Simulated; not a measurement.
# BaGd2CoO5, PBE: a self-consistent calculation at fixed positions

Program: an electronic-structure code (development build), plane waves with its own PAW datasets. The cell is strained, with displaced atoms. It was generated, and needn't be a real material.

## Input

Lengths are in Å, energies in eV and positions fractional. Keys for the starting density, mixing and convergence are left out.

```yaml
crystal:
  lattice:
    - [0.026751, 5.960265, 0.12016]
    - [3.756143, 0.01721, -0.087397]
    - [2.026136, 2.869603, -6.029281]
  atoms:
    - { symbol: Ba, position: [0.02363, 0.944998, 0.000574] }
    - { symbol: Gd, position: [0.750684, 0.261135, 0.565176] }
    - { symbol: Gd, position: [0.318596, 0.73984, 0.430241] }
    - { symbol: Co, position: [0.516945, 0.559335, 0.968756] }
    - { symbol: O, position: [0.485003, 0.999676, 0.998678] }
    - { symbol: O, position: [0.101747, 0.333689, 0.285999] }
    - { symbol: O, position: [0.597539, 0.360706, 0.270114] }
    - { symbol: O, position: [0.887325, 0.619534, 0.670905] }
    - { symbol: O, position: [0.40139, 0.699658, 0.688957] }
kpoints:
  mp_grid: { grid: [4, 5, 3], shift: [0.5, 0.0, 0.5] }
magnetization:
  spin_polarized: false
scf:
  occupations: { method: fermi_dirac }
  lower_state_search: "off"
hamiltonian:
  pseudopotentials: { kind: paw }
  xc: pbe
basis:
  ecutwfc: 420
```

## Result

- Free energy: -32571.5630 eV per cell, -3619.0626 eV per atom (its zero depends on the PAW datasets)
- Energy extrapolated to zero smearing: -32570.7278 eV per cell
- Valence electrons: 93
- k-points at the start of the run: 30
- Spin: not polarised

Electrons near each atom are the smooth valence density's integral over a sphere (radii in Å: Ba 1.40, Gd 1.40, Co 1.39, O 0.95). The spheres may overlap, only waves up to 11 Å⁻¹ are summed, and the values aren't ionic charges.

| Atom | Electrons |
|---|---|
| Ba 1 | 7.37 |
| Gd 2 | 16.11 |
| Gd 3 | 16.03 |
| Co 4 | 17.00 |
| O 5 | 5.70 |
| O 6 | 5.60 |
| O 7 | 5.58 |
| O 8 | 5.67 |
| O 9 | 5.66 |

Long-wave Fourier components of the smooth valence density, as its integral over the cell times exp(-iG·r), in electrons:

| h k l | d, Å | Re | Im |
|---|---|---|---|
| 0 0 1 | 6.037 | -6.47 | 1.66 |
| 1 0 0 | 5.429 | -20.4 | 1.69 |
| 1 0 1 | 5.259 | -21.0 | -2.25 |
| 0 1 1 | 3.631 | -4.81 | 3.18 |
| 0 1 0 | 3.538 | -15.9 | 6.42 |
| 1 0 -1 | 3.399 | -0.22 | -0.09 |
| 1 0 2 | 3.274 | 2.31 | -6.76 |
| 1 1 1 | 3.190 | -6.47 | 1.28 |
| 1 -1 0 | 3.160 | -10.7 | 5.48 |
| 0 0 2 | 3.019 | 19.3 | 1.43 |
| 2 0 1 | 2.978 | 21.4 | -11.9 |
| 1 -1 -1 | 2.872 | 26.5 | -1.92 |
| 1 1 2 | 2.841 | 24.2 | -1.13 |
| 0 1 2 | 2.810 | -5.46 | 4.43 |

This state isn't known to be the ground state.
